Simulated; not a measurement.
# SnCsAu, a composed functional: a self-consistent calculation at fixed positions

Program: an electronic-structure code (development build), plane waves with its own PAW datasets. The cell is a known structure type with other elements put in, at an estimated volume, with no exact symmetry. It was generated, and needn't be a real material.

## Input

Lengths are in Å, energies in eV and positions fractional. Keys for the starting density, mixing and convergence are left out.

```yaml
crystal:
  lattice:
    - [-0.06338738, 3.74727985, 3.74729704]
    - [3.57645067, 0.05393025, 3.62997941]
    - [3.62291008, 3.67642061, 0.00747185]
  atoms:
    - { symbol: Sn, position: [0.986415, 0.012739, 0.008831] }
    - { symbol: Cs, position: [0.49054, 0.495813, 0.52288] }
    - { symbol: Au, position: [0.254848, 0.258705, 0.260144] }
kpoints:
  mp_grid: { grid: [4, 4, 4], shift: [0.0, 0.5, 0.5] }
magnetization:
  spin_polarized: false
scf:
  occupations: { method: fermi_dirac }
  lower_state_search: "off"
hamiltonian:
  pseudopotentials: { kind: paw }
  xc:
    exchange: { pbe: { weight: 1.0, kappa: 1.145, mu: 0.1684 } }
    correlation: pbesol
basis:
  ecutwfc: 420
```

## Result

- Free energy: -24714.3727 eV per cell, -8238.1242 eV per atom (its zero depends on the PAW datasets)
- Energy extrapolated to zero smearing: -24714.3112 eV per cell
- Valence electrons: 42
- k-points at the start of the run: 32
- Spin: not polarised

Electrons near each atom are the smooth valence density's integral over a sphere (radii in Å: Sn 1.40, Cs 1.40, Au 1.40). The spheres may overlap, only waves up to 11 Å⁻¹ are summed, and the values aren't ionic charges.

| Atom | Electrons |
|---|---|
| Sn 1 | 12.08 |
| Cs 2 | 6.77 |
| Au 3 | 17.80 |

Long-wave Fourier components of the smooth valence density, as its integral over the cell times exp(-iG·r), in electrons:

| h k l | d, Å | Re | Im |
|---|---|---|---|
| 1 0 0 | 4.330 | 4.81 | -14.4 |
| 1 1 1 | 4.231 | 7.50 | 14.4 |
| 0 0 1 | 4.222 | 4.40 | -14.6 |
| 0 1 0 | 4.150 | 4.45 | -15.6 |
| 1 0 1 | 3.683 | 0.05 | 1.22 |
| 1 1 0 | 3.682 | 0.04 | 1.56 |
| 0 1 1 | 3.630 | -0.07 | -0.15 |
| 2 1 1 | 2.649 | 19.6 | -1.59 |
| 1 0 -1 | 2.625 | 19.4 | 1.78 |
| 1 -1 0 | 2.591 | 19.1 | 1.48 |
| 1 1 2 | 2.580 | 18.8 | -3.27 |
| 0 1 -1 | 2.561 | 18.9 | 0.26 |
| 1 2 1 | 2.547 | 18.5 | -2.97 |
| 2 1 0 | 2.258 | 5.78 | 8.77 |

This state isn't known to be the ground state.
